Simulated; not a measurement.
# ThTi2O6, HSE06: a self-consistent calculation at fixed positions

Program: an electronic-structure code (development build), plane waves with its own PAW datasets. The cell is strained, with displaced atoms. It was generated, and needn't be a real material.

## Input

Lengths are in Å, energies in eV and positions fractional. Keys for the starting density, mixing and convergence are left out.

```yaml
crystal:
  lattice:
    - [0.000189, 3.802128, -0.00027]
    - [4.880445, -1.900821, -6.0e-06]
    - [-1.509036, 1.901424, -6.127583]
  atoms:
    - { symbol: Th, position: [0.007569, 0.005366, 0.983332] }
    - { symbol: Ti, position: [0.831284, 0.248306, 0.618003] }
    - { symbol: Ti, position: [0.182151, 0.79504, 0.406218] }
    - { symbol: O, position: [0.961647, 0.642882, 0.693291] }
    - { symbol: O, position: [0.028941, 0.382742, 0.322877] }
    - { symbol: O, position: [0.629313, 0.163054, 0.87448] }
    - { symbol: O, position: [0.377051, 0.79046, 0.074566] }
    - { symbol: O, position: [0.319277, 0.133667, 0.567] }
    - { symbol: O, position: [0.763799, 0.883495, 0.402396] }
kpoints:
  mp_grid: { grid: [3, 2, 2], shift: [0, 0, 0] }
magnetization:
  spin_polarized: false
scf:
  occupations: { method: fermi_dirac }
hamiltonian:
  pseudopotentials: { kind: paw }
  xc: hse06
basis:
  ecutwfc: 420
```

## Result

The hybrid ran on the mesh above. Its free energy and density were then corrected to a 5×4×3 mesh, by adding the change that a PBE run showed between the two meshes.

- Free energy: -21651.1795 eV per cell, -2405.6866 eV per atom (its zero depends on the PAW datasets)
- Valence electrons: 72
- k-points at the start of the run: 8
- Spin: not polarised

Electrons near each atom are the smooth valence density's integral over a sphere (radii in Å: Th 1.40, Ti 1.40, O 0.95). The spheres may overlap, only waves up to 11 Å⁻¹ are summed, and the values aren't ionic charges.

| Atom | Electrons |
|---|---|
| Th 1 | 8.73 |
| Ti 2 | 12.26 |
| Ti 3 | 12.28 |
| O 4 | 5.82 |
| O 5 | 5.73 |
| O 6 | 5.94 |
| O 7 | 5.76 |
| O 8 | 5.94 |
| O 9 | 5.86 |

Long-wave Fourier components of the smooth valence density, as its integral over the cell times exp(-iG·r), in electrons:

| h k l | d, Å | Re | Im |
|---|---|---|---|
| 0 0 1 | 6.128 | -12.5 | 2.75 |
| 0 1 0 | 4.739 | 14.2 | 0.26 |
| 0 1 -1 | 4.276 | -8.71 | 1.14 |
| 1 0 0 | 3.474 | 13.1 | 0.34 |
| 1 -1 1 | 3.474 | 13.0 | 1.27 |
| 0 1 1 | 3.378 | 13.7 | 1.80 |
| 1 0 1 | 3.314 | -18.2 | -0.40 |
| 1 -1 0 | 3.313 | -16.2 | -1.41 |
| 0 0 2 | 3.064 | 8.33 | 2.80 |
| 0 1 -2 | 2.910 | 18.5 | -1.54 |
| 1 -1 2 | 2.796 | 2.93 | 0.54 |
| 1 0 -1 | 2.796 | 0.25 | 0.70 |
| 1 0 2 | 2.560 | -4.12 | -3.22 |
| 1 -1 -1 | 2.560 | -4.20 | 5.79 |

This state isn't known to be the ground state.
